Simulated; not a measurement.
# Eu2As2Mn2F2, PBE: a self-consistent calculation at fixed positions

Program: an electronic-structure code (development build), plane waves with its own PAW datasets. The cell is a slab in vacuum. It was generated, and needn't be a real material.

## Input

Lengths are in Å, energies in eV and positions fractional. Keys for the starting density, mixing and convergence are left out.

```yaml
crystal:
  lattice:
    - [4.364052, 0.0, 0.0]
    - [-0.016579, 4.052705, 0.0]
    - [0.0, 0.0, 16.872541]
  atoms:
    - { symbol: Eu, position: [0.473377, 0.988712, 0.236159] }
    - { symbol: Eu, position: [0.927613, 0.592732, 0.396152] }
    - { symbol: As, position: [0.976602, 0.532453, 0.137425] }
    - { symbol: As, position: [0.411099, 0.064249, 0.492342] }
    - { symbol: Mn, position: [0.981512, 0.965482, 0.043652] }
    - { symbol: Mn, position: [0.460063, 0.473094, 0.039485] }
    - { symbol: F, position: [0.41017, 0.605423, 0.325753] }
    - { symbol: F, position: [0.934913, 0.068539, 0.322365] }
kpoints:
  mp_grid: { grid: [4, 5, 1], shift: [0.0, 0.5, 0.0] }
magnetization:
  spin_polarized: false
scf:
  occupations: { method: fermi_dirac }
  lower_state_search: "off"
hamiltonian:
  pseudopotentials: { kind: paw }
  xc: pbe
basis:
  ecutwfc: 420
```

## Result

- Free energy: -36646.2932 eV per cell, -4580.7866 eV per atom (its zero depends on the PAW datasets)
- Energy extrapolated to zero smearing: -36645.2724 eV per cell
- Valence electrons: 108
- k-points at the start of the run: 11
- Spin: not polarised

Electrons near each atom are the smooth valence density's integral over a sphere (radii in Å: Eu 1.40, As 1.40, Mn 1.40, F 0.96). The spheres may overlap, only waves up to 11 Å⁻¹ are summed, and the values aren't ionic charges.

| Atom | Electrons |
|---|---|
| Eu 1 | 14.72 |
| Eu 2 | 14.67 |
| As 3 | 14.05 |
| As 4 | 13.68 |
| Mn 5 | 14.07 |
| Mn 6 | 13.91 |
| F 7 | 6.73 |
| F 8 | 6.72 |

Long-wave Fourier components of the smooth valence density, as its integral over the cell times exp(-iG·r), in electrons:

| h k l | d, Å | Re | Im |
|---|---|---|---|
| 0 0 1 | 16.872 | 5.42 | -58.5 |
| 0 0 2 | 8.436 | 17.3 | -3.79 |
| 0 0 3 | 5.624 | 8.91 | -24.9 |
| 1 0 0 | 4.364 | 1.35 | -3.83 |
| 1 0 1 | 4.225 | 9.41 | -2.11 |
| 1 0 -1 | 4.225 | 7.12 | 5.95 |
| 0 0 4 | 4.218 | 9.73 | -16.6 |
| 0 1 0 | 4.053 | 2.02 | 6.99 |
| 0 1 1 | 3.941 | -2.20 | 2.49 |
| 0 1 -1 | 3.941 | -17.4 | -0.37 |
| 1 0 2 | 3.876 | -0.97 | -4.86 |
| 1 0 -2 | 3.876 | 4.88 | -3.49 |
| 0 1 2 | 3.653 | -6.10 | -3.14 |
| 0 1 -2 | 3.653 | 1.41 | -5.08 |

This state isn't known to be the ground state.
